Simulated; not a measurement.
# K4, a composed functional: a self-consistent calculation at fixed positions

Program: an electronic-structure code (development build), plane waves with its own PAW datasets. The cell is a known structure type with other elements put in, then strained and with its atoms displaced. It was generated, and needn't be a real material.

## Input

Lengths are in Å, energies in eV and positions fractional. Keys for the starting density, mixing and convergence are left out.

```yaml
crystal:
  lattice:
    - [1.921311, 3.220178, -0.056965]
    - [-1.924101, 3.221788, -0.046891]
    - [-0.032623, -0.194177, 12.109386]
  atoms:
    - { symbol: K, position: [0.040555, 0.058427, 0.022149] }
    - { symbol: K, position: [0.043837, 0.957209, 0.49313] }
    - { symbol: K, position: [0.355835, 0.294537, 0.74494] }
    - { symbol: K, position: [0.68117, 0.63849, 0.228891] }
kpoints:
  mp_grid: { grid: [5, 5, 2], shift: [0.0, 0.5, 0.5] }
magnetization:
  spin_polarized: false
scf:
  occupations: { method: cold, width: 0.0465 }
  lower_state_search: "off"
hamiltonian:
  pseudopotentials: { kind: paw }
  xc: { exchange: { slater: 0.56, rpw86: 0.44 }, correlation: pbesol }
basis:
  ecutwfc: 420
```

## Result

- Free energy: -6054.6715 eV per cell, -1513.6679 eV per atom (its zero depends on the PAW datasets)
- Energy extrapolated to zero smearing: -6054.6712 eV per cell
- Valence electrons: 36
- k-points at the start of the run: 25
- Spin: not polarised

Electrons near each atom are the smooth valence density's integral over a sphere (radii in Å: K 1.40). The spheres may overlap, only waves up to 11 Å⁻¹ are summed, and the values aren't ionic charges.

| Atom | Electrons |
|---|---|
| K 1 | 7.89 |
| K 2 | 7.87 |
| K 3 | 7.87 |
| K 4 | 7.90 |

Long-wave Fourier components of the smooth valence density, as its integral over the cell times exp(-iG·r), in electrons:

| h k l | d, Å | Re | Im |
|---|---|---|---|
| 0 0 1 | 12.105 | 0.79 | -1.49 |
| 0 0 2 | 6.052 | -0.04 | -3.82 |
| 0 0 3 | 4.035 | -2.28 | -3.74 |
| 0 1 0 | 3.303 | 5.25 | -1.58 |
| 1 0 0 | 3.300 | 4.80 | -2.19 |
| 1 1 0 | 3.220 | 4.24 | -3.60 |
| 1 0 -1 | 3.201 | -8.84 | 2.87 |
| 0 1 -1 | 3.196 | -9.44 | -3.58 |
| 0 1 1 | 3.177 | 8.15 | -1.57 |
| 1 0 1 | 3.167 | 8.32 | -1.11 |
| 1 1 -1 | 3.137 | 8.04 | -2.02 |
| 1 1 1 | 3.087 | -10.3 | -5.30 |
| 0 0 4 | 3.026 | 18.6 | 1.39 |
| 1 0 -2 | 2.923 | 13.5 | -2.77 |

This state isn't known to be the ground state.
